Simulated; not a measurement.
# CaPdSb, PBE with spin-orbit coupling: a self-consistent calculation at fixed positions

Program: an electronic-structure code (development build), plane waves with its own PAW datasets. The cell is a known structure type with other elements put in, then strained and with its atoms displaced. It was generated, and needn't be a real material.

## Input

Lengths are in Å, energies in eV and positions fractional. Keys for the starting density, mixing and convergence are left out.

```yaml
crystal:
  lattice:
    - [0.061376, 3.389342, 3.387701]
    - [3.464382, 0.109047, 3.340029]
    - [3.4891, 3.366389, 0.084329]
  atoms:
    - { symbol: Ca, position: [0.973586, 0.989741, 0.007939] }
    - { symbol: Pd, position: [0.238207, 0.264493, 0.258508] }
    - { symbol: Sb, position: [0.506944, 0.49698, 0.501938] }
kpoints:
  mp_grid: { grid: [5, 5, 5], shift: [0.0, 0.0, 0.0] }
magnetization:
  noncollinear: true
  spin_orbit: true
scf:
  occupations: { method: fermi_dirac, width: 0.0272 }
hamiltonian:
  pseudopotentials: { kind: paw_fr }
  xc: pbe
basis:
  ecutwfc: 420
```

## Result

- Free energy: -15281.0636 eV per cell, -5093.6879 eV per atom (its zero depends on the PAW datasets)
- Energy extrapolated to zero smearing: -15281.0612 eV per cell
- Valence electrons: 43
- k-points at the start of the run: 63
- Spin: spinor wavefunctions, with every site's spin moment under 0.01 μB

Electrons near each atom are the smooth valence density's integral over a sphere (radii in Å: Ca 1.40, Pd 1.40, Sb 1.40). The spheres may overlap, only waves up to 11 Å⁻¹ are summed, and the values aren't ionic charges.

| Atom | Electrons |
|---|---|
| Ca 1 | 8.53 |
| Pd 2 | 17.29 |
| Sb 3 | 13.10 |

Long-wave Fourier components of the smooth valence density, as its integral over the cell times exp(-iG·r), in electrons:

| h k l | d, Å | Re | Im |
|---|---|---|---|
| 1 1 1 | 3.981 | -3.08 | 15.6 |
| 1 0 0 | 3.888 | -2.99 | -12.2 |
| 0 0 1 | 3.847 | -4.64 | -13.9 |
| 0 1 0 | 3.810 | -5.14 | -13.4 |
| 0 1 1 | 3.445 | 3.35 | 2.03 |
| 1 0 1 | 3.321 | 3.04 | -0.09 |
| 1 1 0 | 3.320 | 2.93 | 1.37 |
| 1 1 2 | 2.421 | 21.2 | -0.93 |
| 1 2 1 | 2.403 | 20.9 | -0.55 |
| 2 1 1 | 2.396 | 20.7 | 1.00 |
| 1 0 -1 | 2.378 | 20.7 | 1.92 |
| 1 -1 0 | 2.361 | 20.5 | 1.53 |
| 0 1 -1 | 2.303 | 20.1 | 0.36 |
| 1 2 2 | 2.092 | -4.06 | -6.72 |

This state isn't known to be the ground state.
